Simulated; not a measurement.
# BaF6PHSnGaCa, PBE: a self-consistent calculation at fixed positions

Program: an electronic-structure code (development build), plane waves with its own PAW datasets. The cell is a stack of two films. It was generated, and needn't be a real material.

## Input

Lengths are in Å, energies in eV and positions fractional. Keys for the starting density, mixing and convergence are left out.

```yaml
crystal:
  lattice:
    - [4.635155, 0.017621, -0.000337]
    - [-0.36114, -4.907731, 0.003902]
    - [-0.000652, -0.007087, 8.94643]
  atoms:
    - { symbol: Ba, position: [0.569551, 0.799976, 0.374381] }
    - { symbol: F, position: [0.394693, 0.229996, 0.248846] }
    - { symbol: F, position: [0.000723, 0.591575, 0.250425] }
    - { symbol: F, position: [0.431726, 0.66166, 0.033614] }
    - { symbol: F, position: [0.770604, 0.360681, 0.51861] }
    - { symbol: F, position: [0.87417, 0.09602, 0.149437] }
    - { symbol: F, position: [0.125092, 0.992434, 0.515057] }
    - { symbol: P, position: [0.153412, 0.368614, 0.107453] }
    - { symbol: H, position: [0.080962, 0.362407, 0.639218] }
    - { symbol: Sn, position: [0.058217, 0.858931, 0.9197] }
    - { symbol: Ga, position: [0.046477, 0.003287, 0.642129] }
    - { symbol: Ca, position: [0.586057, 0.431839, 0.787361] }
kpoints:
  mp_grid: { grid: [4, 4, 2], shift: [0.0, 0.0, 0.0] }
magnetization:
  spin_polarized: false
scf:
  occupations: { method: fermi_dirac }
  lower_state_search: "off"
hamiltonian:
  pseudopotentials: { kind: paw }
  xc: pbe
basis:
  ecutwfc: 420
```

## Result

- Free energy: -23184.7828 eV per cell, -1932.0652 eV per atom (its zero depends on the PAW datasets)
- Energy extrapolated to zero smearing: -23184.7389 eV per cell
- Valence electrons: 95
- k-points at the start of the run: 20
- Spin: not polarised

Electrons near each atom are the smooth valence density's integral over a sphere (radii in Å: Ba 1.40, F 0.96, P 1.39, H 0.66, Sn 1.40, Ga 1.40, Ca 1.40). The spheres may overlap, only waves up to 11 Å⁻¹ are summed, and the values aren't ionic charges.

| Atom | Electrons |
|---|---|
| Ba 1 | 7.33 |
| F 2 | 6.71 |
| F 3 | 6.72 |
| F 4 | 6.71 |
| F 5 | 6.67 |
| F 6 | 6.72 |
| F 7 | 8.07 |
| P 8 | 5.14 |
| H 9 | 0.63 |
| Sn 10 | 12.24 |
| Ga 11 | 16.38 |
| Ca 12 | 8.32 |

Long-wave Fourier components of the smooth valence density, as its integral over the cell times exp(-iG·r), in electrons:

| h k l | d, Å | Re | Im |
|---|---|---|---|
| 0 0 1 | 8.946 | -0.28 | -2.38 |
| 0 1 0 | 4.906 | 9.89 | 2.39 |
| 1 0 0 | 4.621 | 16.6 | -3.63 |
| 0 0 2 | 4.473 | 0.80 | -7.27 |
| 0 1 1 | 4.305 | -8.85 | 15.0 |
| 0 1 -1 | 4.299 | -5.00 | 3.36 |
| 1 0 -1 | 4.106 | -3.34 | -11.9 |
| 1 0 1 | 4.106 | -3.04 | 1.32 |
| 1 -1 0 | 3.502 | 15.4 | -13.6 |
| 0 1 2 | 3.308 | -5.47 | 1.90 |
| 0 1 -2 | 3.303 | 19.9 | 16.9 |
| 1 -1 -1 | 3.262 | -12.5 | -4.44 |
| 1 -1 1 | 3.260 | 12.4 | 19.1 |
| 1 1 0 | 3.241 | 26.3 | -5.13 |

This state isn't known to be the ground state.
